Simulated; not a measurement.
# Mg3Tb, PBE: a self-consistent calculation at fixed positions

Program: an electronic-structure code (development build), plane waves with its own PAW datasets. The cell is a known structure type with other elements put in, at an estimated volume. It was generated, and needn't be a real material.

## Input

Lengths are in Å, energies in eV and positions fractional. Keys for the starting density, mixing and convergence are left out.

```yaml
crystal:
  lattice:
    - [4.129283, 0.0, 0.0]
    - [0.0, 4.129283, 0.0]
    - [0.0, 0.0, 4.129283]
  atoms:
    - { symbol: Mg, position: [0.0, 0.5, 0.5] }
    - { symbol: Mg, position: [0.5, 0.0, 0.5] }
    - { symbol: Mg, position: [0.5, 0.5, 0.0] }
    - { symbol: Tb, position: [0.0, 0.0, 0.0] }
kpoints:
  mp_grid: { grid: [4, 4, 4], shift: [0.0, 0.0, 0.0] }
magnetization:
  spin_polarized: false
scf:
  occupations: { method: fermi_dirac }
  lower_state_search: "off"
hamiltonian:
  pseudopotentials: { kind: paw }
  xc: pbe
basis:
  ecutwfc: 420
```

## Result

- Free energy: -15708.1117 eV per cell, -3927.0279 eV per atom (its zero depends on the PAW datasets)
- Energy extrapolated to zero smearing: -15707.7033 eV per cell
- Valence electrons: 49
- k-points at the start of the run: 10
- Spin: not polarised

Electrons near each atom are the smooth valence density's integral over a sphere (radii in Å: Mg 1.40, Tb 1.40). The spheres may overlap, only waves up to 11 Å⁻¹ are summed, and the values aren't ionic charges.

| Atom | Electrons |
|---|---|
| Mg 1 | 9.31 |
| Mg 2 | 9.31 |
| Mg 3 | 9.31 |
| Tb 4 | 17.22 |

Long-wave Fourier components of the smooth valence density, as its integral over the cell times exp(-iG·r), in electrons:

| h k l | d, Å | Re | Im |
|---|---|---|---|
| 0 0 1 | 4.129 | 6.21 | 0.00 |
| 0 1 0 | 4.129 | 6.21 | 0.00 |
| 1 0 0 | 4.129 | 6.21 | 0.00 |
| 0 1 1 | 2.920 | 4.31 | 0.00 |
| 0 1 -1 | 2.920 | 4.31 | 0.00 |
| 1 0 1 | 2.920 | 4.31 | 0.00 |
| 1 0 -1 | 2.920 | 4.31 | 0.00 |
| 1 1 0 | 2.920 | 4.31 | 0.00 |
| 1 -1 0 | 2.920 | 4.31 | 0.00 |
| 1 1 1 | 2.384 | 28.4 | 0.00 |
| 1 1 -1 | 2.384 | 28.4 | 0.00 |
| 1 -1 1 | 2.384 | 28.4 | 0.00 |
| 1 -1 -1 | 2.384 | 28.4 | 0.00 |
| 0 0 2 | 2.065 | 25.7 | 0.00 |

This state isn't known to be the ground state.
